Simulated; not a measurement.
# O3PbTi, PBE: a self-consistent calculation at fixed positions

Program: an electronic-structure code (development build), plane waves with its own PAW datasets. The cell matches entry 1521255 of the Crystallography Open Database, at 1.000 times its volume per atom.

## Input

Lengths are in Å, energies in eV and positions fractional. Keys for the starting density, mixing and convergence are left out.

```yaml
crystal:
  lattice:
    - [3.9039, 0.0, 0.0]
    - [0.0, 3.9039, 0.0]
    - [0.0, 0.0, 4.1348]
  atoms:
    - { symbol: O, position: [0.5, 0.0, 0.613] }
    - { symbol: O, position: [0.0, 0.5, 0.613] }
    - { symbol: O, position: [0.5, 0.5, 0.1339] }
    - { symbol: Pb, position: [0.0, 0.0, 0.0] }
    - { symbol: Ti, position: [0.5, 0.5, 0.5281] }
kpoints:
  mp_grid: { grid: [5, 5, 4], shift: [0.0, 0.0, 0.0] }
magnetization:
  spin_polarized: false
scf:
  occupations: { method: fermi_dirac }
  lower_state_search: "off"
hamiltonian:
  pseudopotentials: { kind: paw }
  xc: pbe
basis:
  ecutwfc: 420
```

## Result

- Free energy: -16112.1778 eV per cell, -3222.4356 eV per atom (its zero depends on the PAW datasets)
- Energy extrapolated to zero smearing: -16112.1778 eV per cell
- Valence electrons: 44
- k-points at the start of the run: 18
- Spin: not polarised

Electrons near each atom are the smooth valence density's integral over a sphere (radii in Å: O 0.95, Pb 1.40, Ti 1.40). The spheres may overlap, only waves up to 11 Å⁻¹ are summed, and the values aren't ionic charges.

| Atom | Electrons |
|---|---|
| O 1 | 5.71 |
| O 2 | 5.71 |
| O 3 | 5.81 |
| Pb 4 | 11.83 |
| Ti 5 | 12.54 |

Long-wave Fourier components of the smooth valence density, as its integral over the cell times exp(-iG·r), in electrons:

| h k l | d, Å | Re | Im |
|---|---|---|---|
| 0 0 1 | 4.135 | -3.52 | 4.42 |
| 0 1 0 | 3.904 | -4.35 | 0.00 |
| 1 0 0 | 3.904 | -4.35 | 0.00 |
| 0 1 1 | 2.839 | 10.9 | 2.01 |
| 0 1 -1 | 2.839 | 10.9 | -2.01 |
| 1 0 1 | 2.839 | 10.9 | 2.01 |
| 1 0 -1 | 2.839 | 10.9 | -2.01 |
| 1 1 0 | 2.760 | 9.27 | 0.00 |
| 1 -1 0 | 2.760 | 9.27 | 0.00 |
| 1 1 1 | 2.296 | 7.66 | -6.46 |
| 1 1 -1 | 2.296 | 7.66 | 6.46 |
| 1 -1 1 | 2.296 | 7.66 | -6.46 |
| 1 -1 -1 | 2.296 | 7.66 | 6.46 |
| 0 0 2 | 2.067 | 9.76 | -11.2 |

This state isn't known to be the ground state.
